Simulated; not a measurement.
# K2InNaF6, PBE: a self-consistent calculation at fixed positions

Program: an electronic-structure code (development build), plane waves with its own PAW datasets. The cell is a known structure type with other elements put in, then strained and with its atoms displaced. It was generated, and needn't be a real material.

## Input

Lengths are in Å, energies in eV and positions fractional. Keys for the starting density, mixing and convergence are left out.

```yaml
crystal:
  lattice:
    - [0.195897, 4.420027, 4.282421]
    - [4.691699, -0.002617, 4.480934]
    - [4.532429, 4.45927, 0.156653]
  atoms:
    - { symbol: K, position: [0.252628, 0.257848, 0.275093] }
    - { symbol: K, position: [0.743864, 0.748108, 0.730247] }
    - { symbol: In, position: [0.969713, 0.014944, 0.035694] }
    - { symbol: Na, position: [0.51098, 0.515075, 0.472677] }
    - { symbol: F, position: [0.775429, 0.221485, 0.245074] }
    - { symbol: F, position: [0.211881, 0.799823, 0.22528] }
    - { symbol: F, position: [0.240911, 0.787202, 0.755589] }
    - { symbol: F, position: [0.735195, 0.20193, 0.770681] }
    - { symbol: F, position: [0.279482, 0.194592, 0.756709] }
    - { symbol: F, position: [0.726427, 0.808306, 0.247334] }
kpoints:
  mp_grid: { grid: [4, 4, 4], shift: [0.0, 0.5, 0.0] }
magnetization:
  spin_polarized: false
scf:
  occupations: { method: fermi_dirac }
  lower_state_search: "off"
hamiltonian:
  pseudopotentials: { kind: paw }
  xc: pbe
basis:
  ecutwfc: 420
```

## Result

- Free energy: -15019.1791 eV per cell, -1501.9179 eV per atom (its zero depends on the PAW datasets)
- Energy extrapolated to zero smearing: -15019.1791 eV per cell
- Valence electrons: 82
- k-points at the start of the run: 32
- Spin: not polarised

Electrons near each atom are the smooth valence density's integral over a sphere (radii in Å: K 1.40, In 1.40, Na 1.40, F 0.96). The spheres may overlap, only waves up to 11 Å⁻¹ are summed, and the values aren't ionic charges.

| Atom | Electrons |
|---|---|
| K 1 | 7.79 |
| K 2 | 7.79 |
| In 3 | 12.09 |
| Na 4 | 8.31 |
| F 5 | 6.77 |
| F 6 | 6.76 |
| F 7 | 6.67 |
| F 8 | 6.67 |
| F 9 | 6.69 |
| F 10 | 6.75 |

Long-wave Fourier components of the smooth valence density, as its integral over the cell times exp(-iG·r), in electrons:

| h k l | d, Å | Re | Im |
|---|---|---|---|
| 0 1 0 | 5.238 | 13.4 | -0.35 |
| 1 1 1 | 5.232 | 7.78 | -1.76 |
| 0 0 1 | 4.989 | 2.91 | -3.32 |
| 1 0 0 | 4.930 | 1.89 | 2.46 |
| 0 1 1 | 4.503 | 16.1 | -1.75 |
| 1 0 1 | 4.441 | 17.1 | -2.80 |
| 1 1 0 | 4.293 | 16.2 | 1.14 |
| 1 2 1 | 3.240 | 14.7 | 0.66 |
| 1 1 2 | 3.176 | 12.9 | -3.67 |
| 1 -1 0 | 3.148 | 13.4 | 1.04 |
| 0 1 -1 | 3.102 | 15.0 | -0.94 |
| 2 1 1 | 3.071 | 13.7 | -4.65 |
| 1 0 -1 | 2.989 | 12.3 | 4.00 |
| 1 2 2 | 2.767 | -4.98 | -3.74 |

This state isn't known to be the ground state.
